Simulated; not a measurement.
# Tl6Lu2, a composed functional: a self-consistent calculation at fixed positions

Program: an electronic-structure code (development build), plane waves with its own PAW datasets. The cell is strained, with displaced atoms. It was generated, and needn't be a real material.

## Input

Lengths are in Å, energies in eV and positions fractional. Keys for the starting density, mixing and convergence are left out.

```yaml
crystal:
  lattice:
    - [4.438007, -0.038285, -4.623056]
    - [-0.092328, 4.514873, -0.054043]
    - [4.435299, -0.146371, 4.620349]
  atoms:
    - { symbol: Tl, position: [0.272323, 0.486859, 0.804547] }
    - { symbol: Tl, position: [0.722883, 0.463424, 0.204413] }
    - { symbol: Tl, position: [0.973092, 0.027171, 0.53541] }
    - { symbol: Tl, position: [0.494198, 0.960078, 0.041224] }
    - { symbol: Tl, position: [0.276461, 0.454757, 0.211115] }
    - { symbol: Tl, position: [0.766132, 0.448425, 0.775187] }
    - { symbol: Lu, position: [0.987083, 0.00722, 0.029615] }
    - { symbol: Lu, position: [0.466946, 0.99007, 0.531111] }
kpoints:
  mp_grid: { grid: [3, 4, 3], shift: [0.0, 0.0, 0.5] }
magnetization:
  spin_polarized: false
scf:
  occupations: { method: fermi_dirac }
  lower_state_search: "off"
hamiltonian:
  pseudopotentials: { kind: paw }
  xc: { exchange: { rpw86: 0.15, rpbe: 0.85 }, correlation: pbe }
basis:
  ecutwfc: 420
```

## Result

- Free energy: -98318.8498 eV per cell, -12289.8562 eV per atom (its zero depends on the PAW datasets)
- Energy extrapolated to zero smearing: -98318.7967 eV per cell
- Valence electrons: 128
- k-points at the start of the run: 19
- Spin: not polarised

Electrons near each atom are the smooth valence density's integral over a sphere (radii in Å: Tl 1.40, Lu 1.40). The spheres may overlap, only waves up to 11 Å⁻¹ are summed, and the values aren't ionic charges.

| Atom | Electrons |
|---|---|
| Tl 1 | 11.55 |
| Tl 2 | 11.54 |
| Tl 3 | 11.42 |
| Tl 4 | 11.60 |
| Tl 5 | 11.60 |
| Tl 6 | 11.52 |
| Lu 7 | 22.97 |
| Lu 8 | 22.83 |

Long-wave Fourier components of the smooth valence density, as its integral over the cell times exp(-iG·r), in electrons:

| h k l | d, Å | Re | Im |
|---|---|---|---|
| 1 0 0 | 6.403 | -3.83 | -1.34 |
| 0 0 1 | 6.394 | 11.2 | -0.18 |
| 1 0 -1 | 4.621 | 20.3 | 3.03 |
| 0 1 0 | 4.511 | 22.8 | -7.63 |
| 1 0 1 | 4.434 | 20.4 | 2.17 |
| 0 1 -1 | 3.769 | -8.15 | -0.23 |
| 1 -1 0 | 3.711 | 1.33 | 3.98 |
| 1 1 0 | 3.665 | 5.60 | -5.97 |
| 0 1 1 | 3.608 | -8.62 | -0.58 |
| 1 1 -1 | 3.267 | 20.0 | 7.50 |
| 1 -1 1 | 3.229 | 21.5 | -2.66 |
| 2 0 0 | 3.201 | 19.7 | 16.5 |
| 0 0 2 | 3.197 | 20.5 | -20.5 |
| 1 -1 -1 | 3.190 | 21.4 | 12.2 |

This state isn't known to be the ground state.
